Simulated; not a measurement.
# F12Ag2Pd2, r2SCAN: a self-consistent calculation at fixed positions

Program: an electronic-structure code (development build), plane waves with its own PAW datasets. The cell matches entry 1509328 of the Crystallography Open Database, at 0.992 times its volume per atom.

## Input

Lengths are in Å, energies in eV and positions fractional. Keys for the starting density, mixing and convergence are left out.

```yaml
crystal:
  lattice:
    - [5.00910262, 0.0, 0.0]
    - [-2.60413502, 4.35118796, 0.0]
    - [-2.25989011, -1.2735965, 9.60424375]
  atoms:
    - { symbol: F, position: [0.4167, 0.3599, 0.1337] }
    - { symbol: F, position: [0.5833, 0.6401, 0.8663] }
    - { symbol: F, position: [0.5487, 0.0299, 0.364] }
    - { symbol: F, position: [0.4513, 0.9701, 0.636] }
    - { symbol: Ag, position: [0.0, 0.5, 0.5] }
    - { symbol: F, position: [0.8782, 0.7533, 0.3644] }
    - { symbol: F, position: [0.1218, 0.2467, 0.6356] }
    - { symbol: Ag, position: [0.0, 0.0, 0.0] }
    - { symbol: F, position: [0.249, 0.427, 0.3679] }
    - { symbol: F, position: [0.751, 0.573, 0.6321] }
    - { symbol: F, position: [0.7153, 0.9785, 0.1323] }
    - { symbol: F, position: [0.2847, 0.0215, 0.8677] }
    - { symbol: F, position: [0.1081, 0.6546, 0.1375] }
    - { symbol: F, position: [0.8919, 0.3454, 0.8625] }
    - { symbol: Pd, position: [0.48395, 0.70029, 0.25005] }
    - { symbol: Pd, position: [0.51605, 0.29971, 0.74995] }
kpoints:
  mp_grid: { grid: [4, 4, 2], shift: [0.0, 0.0, 0.0] }
magnetization:
  spin_polarized: false
scf:
  occupations: { method: fermi_dirac }
  lower_state_search: "off"
hamiltonian:
  pseudopotentials: { kind: paw }
  xc: r2scan
basis:
  ecutwfc: 500
```

## Result

- Free energy: -38883.9052 eV per cell, -2430.2441 eV per atom (its zero depends on the PAW datasets)
- Energy extrapolated to zero smearing: -38883.7607 eV per cell
- Valence electrons: 158
- k-points at the start of the run: 20
- Spin: not polarised

Electrons near each atom are the smooth valence density's integral over a sphere (radii in Å: F 0.96, Ag 1.40, Pd 1.40). The spheres may overlap, only waves up to 11 Å⁻¹ are summed, and the values aren't ionic charges.

| Atom | Electrons |
|---|---|
| F 1 | 6.72 |
| F 2 | 6.72 |
| F 3 | 6.72 |
| F 4 | 6.72 |
| Ag 5 | 17.91 |
| F 6 | 6.72 |
| F 7 | 6.72 |
| Ag 8 | 17.92 |
| F 9 | 6.71 |
| F 10 | 6.71 |
| F 11 | 6.72 |
| F 12 | 6.72 |
| F 13 | 6.72 |
| F 14 | 6.72 |
| Pd 15 | 18.27 |
| Pd 16 | 18.27 |

Long-wave Fourier components of the smooth valence density, as the integral over the cell of the density times exp(-iG·r), in electrons:

| h k l | d, Å | Re | Im |
|---|---|---|---|
| 0 0 2 | 4.802 | -6.83 | 0.00 |
| 1 -1 0 | 4.341 | 6.30 | 0.00 |
| 0 1 0 | 4.313 | -9.76 | 0.00 |
| 1 0 -1 | 4.232 | 3.43 | 0.00 |
| 1 -1 -1 | 4.182 | -4.86 | 0.00 |
| 1 0 0 | 4.149 | -3.97 | 0.00 |
| 0 1 -1 | 4.144 | -3.91 | 0.00 |
| 1 -1 1 | 3.762 | 57.6 | 0.00 |
| 0 1 1 | 3.755 | 56.2 | 0.00 |
| 1 0 -2 | 3.645 | 55.4 | 0.00 |
| 1 0 1 | 3.492 | -4.67 | 0.00 |
| 1 -1 -2 | 3.472 | -5.04 | 0.00 |
| 0 1 -2 | 3.442 | 9.76 | 0.00 |
| 0 0 3 | 3.201 | 0.05 | 0.00 |

This state isn't known to be the ground state.
